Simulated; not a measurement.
# Mn2VGa, r2SCAN: a self-consistent calculation at fixed positions

Program: an electronic-structure code (development build), plane waves with its own PAW datasets. The cell is a slab in vacuum. It was generated, and needn't be a real material.

## Input

Lengths are in Å, energies in eV and positions fractional. Keys for the starting density, mixing and convergence are left out.

```yaml
crystal:
  lattice:
    - [4.275003, 0.0, 0.0]
    - [2.124632, -3.743093, 0.0]
    - [0.0, 0.0, 12.262938]
  atoms:
    - { symbol: Mn, position: [0.363767, 0.366905, 0.112897] }
    - { symbol: Mn, position: [0.062488, 0.138194, 0.262147] }
    - { symbol: V, position: [0.681567, 0.678923, 0.193464] }
    - { symbol: Ga, position: [0.022877, 0.078015, 0.015517] }
kpoints:
  mp_grid: { grid: [5, 5, 1], shift: [0.0, 0.5, 0.0] }
magnetization:
  spin_polarized: false
scf:
  occupations: { method: gaussian, width: 0.2839 }
  lower_state_search: "off"
hamiltonian:
  pseudopotentials: { kind: paw }
  xc: r2scan
basis:
  ecutwfc: 500
```

## Result

- Free energy: -14507.0112 eV per cell, -3626.7528 eV per atom (its zero depends on the PAW datasets)
- Energy extrapolated to zero smearing: -14506.8191 eV per cell
- Valence electrons: 56
- k-points at the start of the run: 13
- Spin: not polarised

Electrons near each atom are the smooth valence density's integral over a sphere (radii in Å: Mn 1.40, V 1.40, Ga 1.40). The spheres may overlap, only waves up to 11 Å⁻¹ are summed, and the values aren't ionic charges.

| Atom | Electrons |
|---|---|
| Mn 1 | 14.25 |
| Mn 2 | 14.27 |
| V 3 | 12.05 |
| Ga 4 | 11.71 |

Long-wave Fourier components of the smooth valence density, as the integral over the cell of the density times exp(-iG·r), in electrons:

| h k l | d, Å | Re | Im |
|---|---|---|---|
| 0 0 1 | 12.263 | 27.0 | -37.1 |
| 0 0 2 | 6.131 | -8.63 | -21.2 |
| 0 0 3 | 4.088 | -2.61 | 3.45 |
| 0 1 0 | 3.743 | 4.29 | -13.7 |
| 1 0 0 | 3.718 | 8.98 | -6.02 |
| 1 1 0 | 3.707 | 4.06 | -12.7 |
| 0 1 1 | 3.580 | -5.92 | -6.87 |
| 0 1 -1 | 3.580 | 7.89 | -8.21 |
| 1 0 1 | 3.558 | -0.27 | -7.61 |
| 1 0 -1 | 3.558 | 4.20 | -1.74 |
| 1 1 1 | 3.548 | -6.15 | 3.22 |
| 1 1 -1 | 3.548 | 15.2 | -1.22 |
| 0 1 2 | 3.195 | 0.48 | 5.71 |
| 0 1 -2 | 3.195 | 5.63 | -12.0 |

This state isn't known to be the ground state. Spin polarisation was switched off, and a magnetic state may lie much lower.
